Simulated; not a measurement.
# RbSiN3O6Ca2Tl6, PBE: a self-consistent calculation at fixed positions

Program: an electronic-structure code (development build), plane waves with its own PAW datasets. The cell is a stack of two films. It was generated, and needn't be a real material.

## Input

Lengths are in Å, energies in eV and positions fractional. Keys for the starting density, mixing and convergence are left out.

```yaml
crystal:
  lattice:
    - [5.187371, -0.028505, -0.01672]
    - [0.028505, -5.148947, 0.009971]
    - [-0.049809, -0.029704, 15.528896]
  atoms:
    - { symbol: Rb, position: [0.780466, 0.016876, 0.329402] }
    - { symbol: Si, position: [0.246868, 0.48814, 0.153586] }
    - { symbol: "N", position: [0.266548, 0.51521, 0.353842] }
    - { symbol: "N", position: [0.268022, 0.000545, 0.15715] }
    - { symbol: "N", position: [0.816027, 0.505837, 0.157947] }
    - { symbol: O, position: [0.265923, 0.251021, 0.334569] }
    - { symbol: O, position: [0.268444, 0.781582, 0.341722] }
    - { symbol: O, position: [0.997921, 0.0395, 0.144023] }
    - { symbol: O, position: [0.530873, 0.015395, 0.154474] }
    - { symbol: O, position: [0.782654, 0.457563, 0.04341] }
    - { symbol: O, position: [0.795113, 0.528497, 0.248256] }
    - { symbol: Ca, position: [0.655179, 0.910499, 0.636506] }
    - { symbol: Ca, position: [0.618618, 0.900396, 0.91077] }
    - { symbol: Tl, position: [0.669961, 0.38218, 0.488277] }
    - { symbol: Tl, position: [0.659712, 0.38729, 0.766144] }
    - { symbol: Tl, position: [0.183904, 0.405288, 0.640215] }
    - { symbol: Tl, position: [0.162836, 0.388328, 0.919415] }
    - { symbol: Tl, position: [0.142497, 0.905211, 0.481835] }
    - { symbol: Tl, position: [0.154632, 0.916019, 0.781264] }
kpoints:
  mp_grid: { grid: [4, 4, 2], shift: [0.5, 0.0, 0.5] }
magnetization:
  spin_polarized: false
scf:
  occupations: { method: fermi_dirac }
  lower_state_search: "off"
hamiltonian:
  pseudopotentials: { kind: paw }
  xc: pbe
basis:
  ecutwfc: 420
```

## Result

- Free energy: -80736.0717 eV per cell, -4249.2669 eV per atom (its zero depends on the PAW datasets)
- Energy extrapolated to zero smearing: -80735.8195 eV per cell
- Valence electrons: 162
- k-points at the start of the run: 16
- Spin: not polarised

Electrons near each atom are the smooth valence density's integral over a sphere (radii in Å: Rb 1.40, Si 1.40, N 1.02, O 0.95, Ca 1.40, Tl 1.40). The spheres may overlap, only waves up to 11 Å⁻¹ are summed, and the values aren't ionic charges.

| Atom | Electrons |
|---|---|
| Rb 1 | 7.52 |
| Si 2 | 2.57 |
| N 3 | 5.19 |
| N 4 | 5.15 |
| N 5 | 4.73 |
| O 6 | 5.62 |
| O 7 | 5.67 |
| O 8 | 5.52 |
| O 9 | 5.61 |
| O 10 | 5.32 |
| O 11 | 5.62 |
| Ca 12 | 8.38 |
| Ca 13 | 8.30 |
| Tl 14 | 11.23 |
| Tl 15 | 11.30 |
| Tl 16 | 11.26 |
| Tl 17 | 11.20 |
| Tl 18 | 11.25 |
| Tl 19 | 11.30 |

Long-wave Fourier components of the smooth valence density, as its integral over the cell times exp(-iG·r), in electrons:

| h k l | d, Å | Re | Im |
|---|---|---|---|
| 0 0 1 | 15.529 | -9.53 | 0.90 |
| 0 0 2 | 7.764 | -12.5 | 4.41 |
| 1 0 0 | 5.187 | 4.86 | -4.63 |
| 0 0 3 | 5.176 | -9.35 | -3.31 |
| 0 1 0 | 5.149 | -0.65 | -9.12 |
| 1 0 -1 | 4.929 | -0.22 | 9.59 |
| 1 0 1 | 4.910 | 3.54 | 3.17 |
| 0 1 1 | 4.893 | 0.57 | -6.53 |
| 0 1 -1 | 4.881 | -4.10 | 2.47 |
| 1 0 -2 | 4.326 | -10.4 | 2.48 |
| 1 0 2 | 4.300 | 12.6 | 0.22 |
| 0 1 2 | 4.299 | -7.98 | -1.28 |
| 0 1 -2 | 4.283 | -1.67 | -1.69 |
| 0 0 4 | 3.882 | -10.7 | 7.91 |

This state isn't known to be the ground state.
